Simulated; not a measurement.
# N8Ga4Mg4, r2SCAN: a self-consistent calculation at fixed positions

Program: an electronic-structure code (development build), plane waves with its own PAW datasets. The cell is a known structure type with other elements put in, then strained and with its atoms displaced. It was generated, and needn't be a real material.

## Input

Lengths are in Å, energies in eV and positions fractional. Keys for the starting density, mixing and convergence are left out.

```yaml
crystal:
  lattice:
    - [5.261856, -0.005637, -0.006253]
    - [-0.006919, 6.438707, -0.012872]
    - [-0.005912, -0.009917, 4.948012]
  atoms:
    - { symbol: "N", position: [0.035899, 0.112207, 0.324734] }
    - { symbol: "N", position: [0.960571, 0.906388, 0.885932] }
    - { symbol: "N", position: [0.45386, 0.609699, 0.856292] }
    - { symbol: "N", position: [0.543318, 0.43211, 0.381709] }
    - { symbol: "N", position: [0.11863, 0.648937, 0.422651] }
    - { symbol: "N", position: [0.904622, 0.335069, 0.918594] }
    - { symbol: "N", position: [0.407408, 0.158919, 0.898369] }
    - { symbol: "N", position: [0.587651, 0.838402, 0.431761] }
    - { symbol: Ga, position: [0.057471, 0.144867, 0.009799] }
    - { symbol: Ga, position: [0.961841, 0.878535, 0.484277] }
    - { symbol: Ga, position: [0.407733, 0.632574, 0.502327] }
    - { symbol: Ga, position: [0.557541, 0.377743, 0.008383] }
    - { symbol: Mg, position: [0.131569, 0.605653, 0.987875] }
    - { symbol: Mg, position: [0.913969, 0.374377, 0.469539] }
    - { symbol: Mg, position: [0.418248, 0.129221, 0.51908] }
    - { symbol: Mg, position: [0.59334, 0.876007, 0.996699] }
kpoints:
  mp_grid: { grid: [4, 3, 4], shift: [0.5, 0.5, 0.5] }
magnetization:
  spin_polarized: false
scf:
  occupations: { method: fermi_dirac }
  lower_state_search: "off"
hamiltonian:
  pseudopotentials: { kind: paw }
  xc: r2scan
basis:
  ecutwfc: 500
```

## Result

- Free energy: -25939.0563 eV per cell, -1621.1910 eV per atom (its zero depends on the PAW datasets)
- Energy extrapolated to zero smearing: -25938.8796 eV per cell
- Valence electrons: 132
- k-points at the start of the run: 24
- Spin: not polarised

Electrons near each atom are the smooth valence density's integral over a sphere (radii in Å: N 1.02, Ga 1.40, Mg 1.40). The spheres may overlap, only waves up to 11 Å⁻¹ are summed, and the values aren't ionic charges.

| Atom | Electrons |
|---|---|
| N 1 | 5.42 |
| N 2 | 5.03 |
| N 3 | 5.27 |
| N 4 | 5.25 |
| N 5 | 5.42 |
| N 6 | 5.31 |
| N 7 | 5.17 |
| N 8 | 5.08 |
| Ga 9 | 15.50 |
| Ga 10 | 13.67 |
| Ga 11 | 15.78 |
| Ga 12 | 14.06 |
| Mg 13 | 9.86 |
| Mg 14 | 9.75 |
| Mg 15 | 9.70 |
| Mg 16 | 9.69 |

Long-wave Fourier components of the smooth valence density, as its integral over the cell times exp(-iG·r), in electrons:

| h k l | d, Å | Re | Im |
|---|---|---|---|
| 0 1 0 | 6.439 | -2.09 | -1.26 |
| 1 0 0 | 5.262 | -0.44 | -5.44 |
| 0 0 1 | 4.948 | 0.54 | -1.57 |
| 1 -1 0 | 4.079 | 9.94 | 6.71 |
| 1 1 0 | 4.070 | 16.6 | -0.11 |
| 0 1 -1 | 3.931 | 1.50 | -14.8 |
| 0 1 1 | 3.916 | -1.39 | -13.7 |
| 1 0 -1 | 3.609 | -1.94 | 6.59 |
| 1 0 1 | 3.600 | 1.69 | -2.78 |
| 0 2 0 | 3.219 | -1.97 | -0.98 |
| 1 1 -1 | 3.150 | 1.27 | 0.91 |
| 1 -1 1 | 3.148 | 4.20 | 1.36 |
| 1 -1 -1 | 3.146 | 1.97 | 4.94 |
| 1 1 1 | 3.136 | -4.08 | -4.18 |

This state isn't known to be the ground state.
